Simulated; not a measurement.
# Sr2Y2Au2, PBE0: a self-consistent calculation at fixed positions

Program: an electronic-structure code (development build), plane waves with its own PAW datasets. The cell is a known structure type with other elements put in, at an estimated volume. It was generated, and needn't be a real material.

## Input

Lengths are in Å, energies in eV and positions fractional. Keys for the starting density, mixing and convergence are left out.

```yaml
crystal:
  lattice:
    - [2.42005, 4.191649, 0.0]
    - [-2.42005, 4.191649, 0.0]
    - [0.0, 0.0, 7.69801]
  atoms:
    - { symbol: Sr, position: [0.6667, 0.6666, 0.47249] }
    - { symbol: Sr, position: [0.3334, 0.3333, 0.97249] }
    - { symbol: "Y", position: [0.0, 0.0, 0.2498] }
    - { symbol: "Y", position: [0.0, 0.0, 0.7498] }
    - { symbol: Au, position: [0.6667, 0.6666, 0.07] }
    - { symbol: Au, position: [0.3334, 0.3333, 0.57] }
kpoints:
  mp_grid: { grid: [3, 3, 1], shift: [0, 0, 0] }
magnetization:
  spin_polarized: false
scf:
  occupations: { method: fermi_dirac, width: 0.0316 }
hamiltonian:
  pseudopotentials: { kind: paw }
  xc: pbe0
basis:
  ecutwfc: 420
```

## Result

The hybrid ran on the mesh above. Its free energy and density were then corrected to a 4×4×3 mesh, by adding the change that a PBE run showed between the two meshes.

- Free energy: -41094.0058 eV per cell, -6849.0010 eV per atom (its zero depends on the PAW datasets)
- Valence electrons: 80
- k-points at the start of the run: 4
- Spin: not polarised

Electrons near each atom are the smooth valence density's integral over a sphere (radii in Å: Sr 1.40, Y 1.40, Au 1.40). The spheres may overlap, only waves up to 11 Å⁻¹ are summed, and the values aren't ionic charges.

| Atom | Electrons |
|---|---|
| Sr 1 | 8.26 |
| Sr 2 | 8.26 |
| Y 3 | 8.79 |
| Y 4 | 8.79 |
| Au 5 | 17.98 |
| Au 6 | 17.98 |

Long-wave Fourier components of the smooth valence density, as its integral over the cell times exp(-iG·r), in electrons:

| h k l | d, Å | Re | Im |
|---|---|---|---|
| 0 1 0 | 4.192 | -6.97 | -0.01 |
| 1 0 0 | 4.192 | -6.97 | 0.01 |
| 1 1 0 | 4.192 | -6.95 | 0.00 |
| 0 0 2 | 3.849 | 16.0 | -17.7 |
| 0 1 1 | 3.681 | 11.8 | 11.7 |
| 0 1 -1 | 3.681 | -11.8 | 11.7 |
| 1 0 1 | 3.681 | 11.8 | 11.7 |
| 1 0 -1 | 3.681 | -11.8 | 11.7 |
| 1 1 1 | 3.681 | -11.8 | -11.8 |
| 1 1 -1 | 3.681 | 11.8 | -11.8 |
| 0 1 2 | 2.835 | -20.6 | 7.02 |
| 0 1 -2 | 2.835 | -20.6 | -7.03 |
| 1 0 2 | 2.835 | -20.6 | 7.03 |
| 1 0 -2 | 2.835 | -20.6 | -7.02 |

This state isn't known to be the ground state.
